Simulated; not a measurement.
# Cu9O4Pb2, r2SCAN: a self-consistent calculation at fixed positions

Program: an electronic-structure code (development build), plane waves with its own PAW datasets. The system is an isolated atom, molecule or cluster in a periodic box.

## Input

Lengths are in Å, energies in eV and positions fractional. Keys for the starting density, mixing and convergence are left out.

```yaml
crystal:
  lattice:
    - [12.678431, 0.0, 0.0]
    - [0.0, 12.678431, 0.0]
    - [0.0, 0.0, 12.678431]
  atoms:
    - { symbol: Cu, position: [0.5, 0.313184962, 0.313184962] }
    - { symbol: O, position: [0.421537684, 0.391647278, 0.421537684] }
    - { symbol: O, position: [0.578462316, 0.391647278, 0.578462316] }
    - { symbol: Cu, position: [0.686815038, 0.313184962, 0.5] }
    - { symbol: Cu, position: [0.5, 0.686815038, 0.313184962] }
    - { symbol: Cu, position: [0.313184962, 0.686815038, 0.5] }
    - { symbol: Cu, position: [0.313184962, 0.313184962, 0.5] }
    - { symbol: Cu, position: [0.5, 0.5, 0.5] }
    - { symbol: Cu, position: [0.5, 0.686815038, 0.686815038] }
    - { symbol: Cu, position: [0.5, 0.313184962, 0.686815038] }
    - { symbol: Pb, position: [0.313184962, 0.5, 0.313184962] }
    - { symbol: Cu, position: [0.686815038, 0.686815038, 0.5] }
    - { symbol: O, position: [0.421537684, 0.608352722, 0.421537684] }
    - { symbol: O, position: [0.578462316, 0.608352722, 0.578462316] }
    - { symbol: Pb, position: [0.686815038, 0.5, 0.686815038] }
kpoints:
  mp_grid: { grid: [1, 1, 1], shift: [0.0, 0.0, 0.0] }
magnetization:
  spin_polarized: false
scf:
  occupations: { method: fermi_dirac }
  lower_state_search: "off"
hamiltonian:
  pseudopotentials: { kind: paw }
  xc: r2scan
basis:
  ecutwfc: 500
```

## Result

- Free energy: -85771.5376 eV per cell, -5718.1025 eV per atom (its zero depends on the PAW datasets)
- Energy extrapolated to zero smearing: -85771.3706 eV per cell
- Valence electrons: 223
- k-points at the start of the run: 1
- Spin: not polarised

Electrons near each atom are the smooth valence density's integral over a sphere (radii in Å: Cu 1.40, O 0.95, Pb 1.40). The spheres may overlap, only waves up to 11 Å⁻¹ are summed, and the values aren't ionic charges.

| Atom | Electrons |
|---|---|
| Cu 1 | 18.16 |
| O 2 | 5.61 |
| O 3 | 5.61 |
| Cu 4 | 18.16 |
| Cu 5 | 18.16 |
| Cu 6 | 18.16 |
| Cu 7 | 18.16 |
| Cu 8 | 18.90 |
| Cu 9 | 18.16 |
| Cu 10 | 18.16 |
| Pb 11 | 11.81 |
| Cu 12 | 18.16 |
| O 13 | 5.61 |
| O 14 | 5.61 |
| Pb 15 | 11.81 |

Long-wave Fourier components of the smooth valence density, as its integral over the cell times exp(-iG·r), in electrons:

| h k l | d, Å | Re | Im |
|---|---|---|---|
| 0 0 1 | 12.678 | -153 | 0.00 |
| 0 1 0 | 12.678 | -121 | 0.00 |
| 1 0 0 | 12.678 | -153 | 0.00 |
| 0 1 1 | 8.965 | 83.6 | 0.00 |
| 0 1 -1 | 8.965 | 83.6 | 0.00 |
| 1 0 1 | 8.965 | 70.3 | 0.00 |
| 1 0 -1 | 8.965 | 124 | 0.00 |
| 1 1 0 | 8.965 | 83.6 | 0.00 |
| 1 -1 0 | 8.965 | 83.6 | 0.00 |
| 1 1 1 | 7.320 | -32.4 | 0.00 |
| 1 1 -1 | 7.320 | -81.8 | 0.00 |
| 1 -1 1 | 7.320 | -32.4 | 0.00 |
| 1 -1 -1 | 7.320 | -81.8 | 0.00 |
| 0 0 2 | 6.339 | 35.0 | 0.00 |

This state isn't known to be the ground state.
